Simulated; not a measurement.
# Pd2Te2, RPBE: a self-consistent calculation at fixed positions

Program: an electronic-structure code (development build), plane waves with its own PAW datasets. The cell matches entry 9008909 of the Crystallography Open Database, at 1.024 times its volume per atom.

## Input

Lengths are in Å, energies in eV and positions fractional. Keys for the starting density, mixing and convergence are left out.

```yaml
crystal:
  lattice:
    - [4.18491723, 0.0, 0.0]
    - [-2.09245862, 3.62424052, 0.0]
    - [0.0, 0.0, 5.71672938]
  atoms:
    - { symbol: Pd, position: [0.0, 0.0, 0.0] }
    - { symbol: Pd, position: [0.0, 0.0, 0.5] }
    - { symbol: Te, position: [0.33333, 0.66667, 0.25] }
    - { symbol: Te, position: [0.66666, 0.33333, 0.75] }
kpoints:
  mp_grid: { grid: [5, 5, 3], shift: [0.0, 0.0, 0.5] }
magnetization:
  spin_polarized: false
scf:
  occupations: { method: cold, width: 0.1614 }
  lower_state_search: "off"
hamiltonian:
  pseudopotentials: { kind: paw }
  xc: rpbe
basis:
  ecutwfc: 420
```

## Result

- Free energy: -27939.9702 eV per cell, -6984.9926 eV per atom (its zero depends on the PAW datasets)
- Energy extrapolated to zero smearing: -27939.9732 eV per cell
- Valence electrons: 68
- k-points at the start of the run: 10
- Spin: not polarised

Electrons near each atom are the smooth valence density's integral over a sphere (radii in Å: Pd 1.40, Te 1.40). The spheres may overlap, only waves up to 11 Å⁻¹ are summed, and the values aren't ionic charges.

| Atom | Electrons |
|---|---|
| Pd 1 | 17.33 |
| Pd 2 | 17.33 |
| Te 3 | 14.07 |
| Te 4 | 14.07 |

Long-wave Fourier components of the smooth valence density, as its integral over the cell times exp(-iG·r), in electrons:

| h k l | d, Å | Re | Im |
|---|---|---|---|
| 0 1 0 | 3.624 | 15.7 | 0.00 |
| 1 0 0 | 3.624 | 15.7 | 0.00 |
| 1 -1 0 | 3.624 | 15.7 | 0.00 |
| 0 1 1 | 3.061 | 16.4 | 0.00 |
| 0 1 -1 | 3.061 | -16.4 | 0.00 |
| 1 0 1 | 3.061 | -16.4 | 0.00 |
| 1 0 -1 | 3.061 | 16.4 | 0.00 |
| 1 -1 1 | 3.061 | 16.4 | 0.00 |
| 1 -1 -1 | 3.061 | -16.4 | 0.00 |
| 0 0 2 | 2.858 | 4.56 | 0.00 |
| 0 1 2 | 2.244 | 24.3 | 0.00 |
| 0 1 -2 | 2.244 | 24.3 | 0.00 |
| 1 0 2 | 2.244 | 24.3 | 0.00 |
| 1 0 -2 | 2.244 | 24.3 | 0.00 |

This state isn't known to be the ground state.
